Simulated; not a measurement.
# SrSn2Ag2, PBE: a self-consistent calculation at fixed positions

Program: an electronic-structure code (development build), plane waves with its own PAW datasets. The cell is strained, with displaced atoms. It was generated, and needn't be a real material.

## Input

Lengths are in Å, energies in eV and positions fractional. Keys for the starting density, mixing and convergence are left out.

```yaml
crystal:
  lattice:
    - [-0.065982, 4.723314, 0.009962]
    - [4.811335, -0.065982, -0.068153]
    - [2.458269, 2.316154, -5.894384]
  atoms:
    - { symbol: Sr, position: [0.006093, 0.938517, 0.05158] }
    - { symbol: Sn, position: [0.402032, 0.41229, 0.199847] }
    - { symbol: Sn, position: [0.529342, 0.684545, 0.757797] }
    - { symbol: Ag, position: [0.721057, 0.333777, 0.461222] }
    - { symbol: Ag, position: [0.175005, 0.688642, 0.51313] }
kpoints:
  mp_grid: { grid: [4, 4, 3], shift: [0.0, 0.0, 0.0] }
magnetization:
  spin_polarized: false
scf:
  occupations: { method: fermi_dirac }
  lower_state_search: "off"
hamiltonian:
  pseudopotentials: { kind: paw }
  xc: pbe
basis:
  ecutwfc: 420
```

## Result

- Free energy: -30774.5964 eV per cell, -6154.9193 eV per atom (its zero depends on the PAW datasets)
- Energy extrapolated to zero smearing: -30774.5594 eV per cell
- Valence electrons: 76
- k-points at the start of the run: 26
- Spin: not polarised

Electrons near each atom are the smooth valence density's integral over a sphere (radii in Å: Sr 1.40, Sn 1.40, Ag 1.40). The spheres may overlap, only waves up to 11 Å⁻¹ are summed, and the values aren't ionic charges.

| Atom | Electrons |
|---|---|
| Sr 1 | 8.04 |
| Sn 2 | 12.39 |
| Sn 3 | 12.33 |
| Ag 4 | 18.08 |
| Ag 5 | 18.05 |

Long-wave Fourier components of the smooth valence density, as its integral over the cell times exp(-iG·r), in electrons:

| h k l | d, Å | Re | Im |
|---|---|---|---|
| 0 0 1 | 5.864 | -21.7 | -4.61 |
| 0 1 1 | 4.494 | -2.50 | 3.67 |
| 0 1 0 | 4.405 | -20.9 | 7.62 |
| 1 0 0 | 4.386 | -8.23 | -3.00 |
| 1 0 1 | 4.375 | -4.29 | -6.07 |
| 1 -1 0 | 3.417 | -5.29 | -4.27 |
| 1 1 1 | 3.324 | -0.48 | -7.20 |
| 0 1 2 | 3.077 | 6.97 | -1.75 |
| 1 0 -1 | 3.017 | 0.44 | -0.28 |
| 1 0 2 | 3.006 | 9.91 | 0.33 |
| 0 1 -1 | 2.991 | 27.1 | -3.51 |
| 1 -1 -1 | 2.982 | 37.1 | 10.9 |
| 0 0 2 | 2.932 | 12.3 | -2.86 |
| 1 -1 1 | 2.923 | 19.4 | 4.48 |

This state isn't known to be the ground state.
